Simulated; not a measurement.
# Cs2Sm2Hg2S5, r2SCAN: a self-consistent calculation at fixed positions

Program: an electronic-structure code (development build), plane waves with its own PAW datasets. The cell is a crystal's, with a point defect. It was generated, and needn't be a real material.

## Input

Lengths are in Å, energies in eV and positions fractional. Keys for the starting density, mixing and convergence are left out.

```yaml
crystal:
  lattice:
    - [4.259248, 0.001882, -2.1e-05]
    - [2.126145, -7.906498, -0.071543]
    - [5.5e-05, -0.100402, -11.073209]
  atoms:
    - { symbol: Cs, position: [0.777743, 0.530665, 0.736996] }
    - { symbol: Cs, position: [0.286691, 0.461189, 0.254374] }
    - { symbol: Sm, position: [0.050191, 0.978815, 0.00807] }
    - { symbol: Sm, position: [0.025, 0.984546, 0.497234] }
    - { symbol: Hg, position: [0.523434, 0.083112, 0.729784] }
    - { symbol: Hg, position: [0.549331, 0.899926, 0.229374] }
    - { symbol: S, position: [0.436634, 0.255016, 0.955659] }
    - { symbol: S, position: [0.593087, 0.762447, 0.048157] }
    - { symbol: S, position: [0.398704, 0.254787, 0.54596] }
    - { symbol: S, position: [0.061075, 0.883803, 0.750624] }
    - { symbol: S, position: [0.945098, 0.119526, 0.24823] }
kpoints:
  mp_grid: { grid: [5, 3, 2], shift: [0.5, 0.0, 0.5] }
magnetization:
  spin_polarized: false
scf:
  occupations: { method: fermi_dirac }
  lower_state_search: standard
hamiltonian:
  pseudopotentials: { kind: paw }
  xc: r2scan
basis:
  ecutwfc: 500
```

## Result

- Free energy: -60075.7915 eV per cell, -5461.4356 eV per atom (its zero depends on the PAW datasets)
- Energy extrapolated to zero smearing: -60075.5760 eV per cell
- Valence electrons: 120
- k-points at the start of the run: 15
- Spin: not polarised

Electrons near each atom are the smooth valence density's integral over a sphere (radii in Å: Cs 1.40, Sm 1.40, Hg 1.40, S 1.32). The spheres may overlap, only waves up to 11 Å⁻¹ are summed, and the values aren't ionic charges.

| Atom | Electrons |
|---|---|
| Cs 1 | 6.68 |
| Cs 2 | 6.68 |
| Sm 3 | 13.62 |
| Sm 4 | 13.58 |
| Hg 5 | 18.63 |
| Hg 6 | 18.69 |
| S 7 | 5.15 |
| S 8 | 5.48 |
| S 9 | 5.28 |
| S 10 | 5.35 |
| S 11 | 5.27 |

Long-wave Fourier components of the smooth valence density, as its integral over the cell times exp(-iG·r), in electrons:

| h k l | d, Å | Re | Im |
|---|---|---|---|
| 0 0 1 | 11.072 | 4.85 | 0.43 |
| 0 1 0 | 7.907 | 52.8 | -1.20 |
| 0 1 1 | 6.490 | 14.8 | 7.61 |
| 0 1 -1 | 6.380 | -13.0 | 7.92 |
| 0 0 2 | 5.536 | -17.5 | -13.0 |
| 0 1 2 | 4.574 | 4.25 | -9.55 |
| 0 1 -2 | 4.497 | -1.97 | 4.79 |
| 1 0 0 | 4.114 | -11.4 | 0.00 |
| 1 1 0 | 4.112 | -5.28 | 5.95 |
| 0 2 0 | 3.953 | 30.5 | 7.78 |
| 1 0 -1 | 3.862 | -1.54 | 1.41 |
| 1 1 1 | 3.861 | -12.5 | -5.20 |
| 1 0 1 | 3.850 | -5.99 | 0.80 |
| 1 1 -1 | 3.849 | 8.97 | -5.23 |

This state isn't known to be the ground state.
